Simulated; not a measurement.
# Fe2ClO2, r2SCAN: a self-consistent calculation at fixed positions

Program: an electronic-structure code (development build), plane waves with its own PAW datasets. The cell is a crystal's, with a point defect. It was generated, and needn't be a real material.

## Input

Lengths are in Å, energies in eV and positions fractional. Keys for the starting density, mixing and convergence are left out.

```yaml
crystal:
  lattice:
    - [3.910068, 0.07595, 0.039035]
    - [0.159074, 8.072927, -0.04232]
    - [0.034099, -0.017651, 3.089224]
  atoms:
    - { symbol: Fe, position: [0.22783, 0.117251, 0.642698] }
    - { symbol: Fe, position: [0.771153, 0.903971, 0.22428] }
    - { symbol: Cl, position: [0.775183, 0.658494, 0.718611] }
    - { symbol: O, position: [0.243602, 0.9015, 0.20003] }
    - { symbol: O, position: [0.807282, 0.034263, 0.750532] }
kpoints:
  mp_grid: { grid: [5, 3, 6], shift: [0.5, 0.0, 0.5] }
magnetization:
  spin_polarized: false
scf:
  occupations: { method: fermi_dirac, width: 0.1148 }
  lower_state_search: "off"
hamiltonian:
  pseudopotentials: { kind: paw }
  xc: r2scan
basis:
  ecutwfc: 500
```

## Result

- Free energy: -11187.3515 eV per cell, -2237.4703 eV per atom (its zero depends on the PAW datasets)
- Energy extrapolated to zero smearing: -11187.1948 eV per cell
- Valence electrons: 51
- k-points at the start of the run: 45
- Spin: not polarised

Electrons near each atom are the smooth valence density's integral over a sphere (radii in Å: Fe 1.40, Cl 1.28, O 0.95). The spheres may overlap, only waves up to 11 Å⁻¹ are summed, and the values aren't ionic charges.

| Atom | Electrons |
|---|---|
| Fe 1 | 15.45 |
| Fe 2 | 16.37 |
| Cl 3 | 6.14 |
| O 4 | 5.57 |
| O 5 | 5.75 |

Long-wave Fourier components of the smooth valence density, as its integral over the cell times exp(-iG·r), in electrons:

| h k l | d, Å | Re | Im |
|---|---|---|---|
| 0 1 0 | 8.068 | 30.4 | 6.05 |
| 0 2 0 | 4.034 | 10.3 | -2.65 |
| 1 0 0 | 3.907 | 6.18 | 4.17 |
| 1 1 0 | 3.572 | -10.7 | -0.76 |
| 1 -1 0 | 3.463 | 18.6 | -0.86 |
| 0 0 1 | 3.089 | -4.63 | 1.46 |
| 0 1 -1 | 2.896 | -14.8 | 9.29 |
| 0 1 1 | 2.873 | 10.3 | 2.44 |
| 1 2 0 | 2.863 | -10.6 | 2.56 |
| 1 -2 0 | 2.753 | 14.3 | 4.71 |
| 0 3 0 | 2.689 | -3.80 | 3.43 |
| 0 2 -1 | 2.466 | -23.7 | 10.7 |
| 1 0 1 | 2.449 | 7.29 | 7.56 |
| 0 2 1 | 2.439 | 24.5 | 7.73 |

This state isn't known to be the ground state.
